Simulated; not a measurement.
# O6USb2, PBE +U: a self-consistent calculation at fixed positions

Program: an electronic-structure code (development build), plane waves with its own PAW datasets. The cell matches entry 1535300 of the Crystallography Open Database, at 1.000 times its volume per atom.

## Input

Lengths are in Å, energies in eV and positions fractional. Keys for the starting density, mixing and convergence are left out.

```yaml
crystal:
  lattice:
    - [6.745, 2.0017, 0.0]
    - [6.745, -2.0017, 0.0]
    - [1.2583, 0.0, -4.98556]
  atoms:
    - { symbol: O, position: [0.4171, 0.4171, 0.8339] }
    - { symbol: O, position: [0.5829, 0.5829, 0.1661] }
    - { symbol: O, position: [0.6963, 0.6963, 0.5987] }
    - { symbol: O, position: [0.3037, 0.3037, 0.4013] }
    - { symbol: U, position: [0.5, 0.5, 0.5] }
    - { symbol: O, position: [0.9309, 0.9309, 0.3798] }
    - { symbol: O, position: [0.0691, 0.0691, 0.6202] }
    - { symbol: Sb, position: [0.80844, 0.80844, 0.24275] }
    - { symbol: Sb, position: [0.19156, 0.19156, 0.75725] }
kpoints:
  mp_grid: { grid: [5, 5, 4], shift: [0.0, 0.0, 0.5] }
magnetization:
  spin_polarized: true
scf:
  occupations: { method: fermi_dirac }
hamiltonian:
  pseudopotentials: { kind: paw }
  xc: pbe
  hubbard:
    projectors: all-electron-ortho-atomic
    sites: [{ species: U, l: f, u_eff: 4.51 }]
basis:
  ecutwfc: 420
```

## Result

- Free energy: -30464.1560 eV per cell, -3384.9062 eV per atom (its zero depends on the PAW datasets)
- Energy extrapolated to zero smearing: -30464.1560 eV per cell
- Valence electrons: 80
- k-points at the start of the run: 30
- Spin: collinear, with every site's spin moment under 0.01 μB

Electrons near each atom are the smooth valence density's integral over a sphere (radii in Å: O 0.95, U 1.40, Sb 1.40). The spheres may overlap, only waves up to 11 Å⁻¹ are summed, and the values aren't ionic charges.

| Atom | Electrons |
|---|---|
| O 1 | 5.83 |
| O 2 | 5.83 |
| O 3 | 5.75 |
| O 4 | 5.75 |
| U 5 | 11.83 |
| O 6 | 5.77 |
| O 7 | 5.77 |
| Sb 8 | 13.31 |
| Sb 9 | 13.31 |

Eigenvalues of the Hubbard occupation matrices (spin up; spin down):

- U 5 5f: 0.01 0.03 0.04 0.11 0.22 0.23 0.60; 0.01 0.03 0.04 0.11 0.22 0.23 0.60

Long-wave Fourier components of the smooth valence density, as the integral over the cell of the density times exp(-iG·r), in electrons:

| h k l | d, Å | Re | Im |
|---|---|---|---|
| 1 1 0 | 6.540 | -3.94 | 0.00 |
| 0 0 1 | 4.986 | -19.6 | 0.00 |
| 1 1 1 | 4.536 | 11.4 | 0.00 |
| 0 1 0 | 3.828 | -2.80 | 0.00 |
| 1 0 0 | 3.828 | -2.80 | 0.00 |
| 1 1 -1 | 3.566 | -18.2 | 0.00 |
| 2 2 0 | 3.270 | 4.05 | 0.00 |
| 0 1 1 | 3.147 | 17.1 | 0.00 |
| 1 0 1 | 3.147 | 17.1 | 0.00 |
| 2 2 1 | 3.105 | -32.0 | 0.00 |
| 1 2 0 | 2.949 | -10.9 | 0.00 |
| 2 1 0 | 2.949 | -10.9 | 0.00 |
| 0 1 -1 | 2.936 | -19.5 | 0.00 |
| 1 0 -1 | 2.936 | -19.5 | 0.00 |

This state isn't known to be the ground state. An open f shell has many self-consistent states, and a run often ends in a higher one.
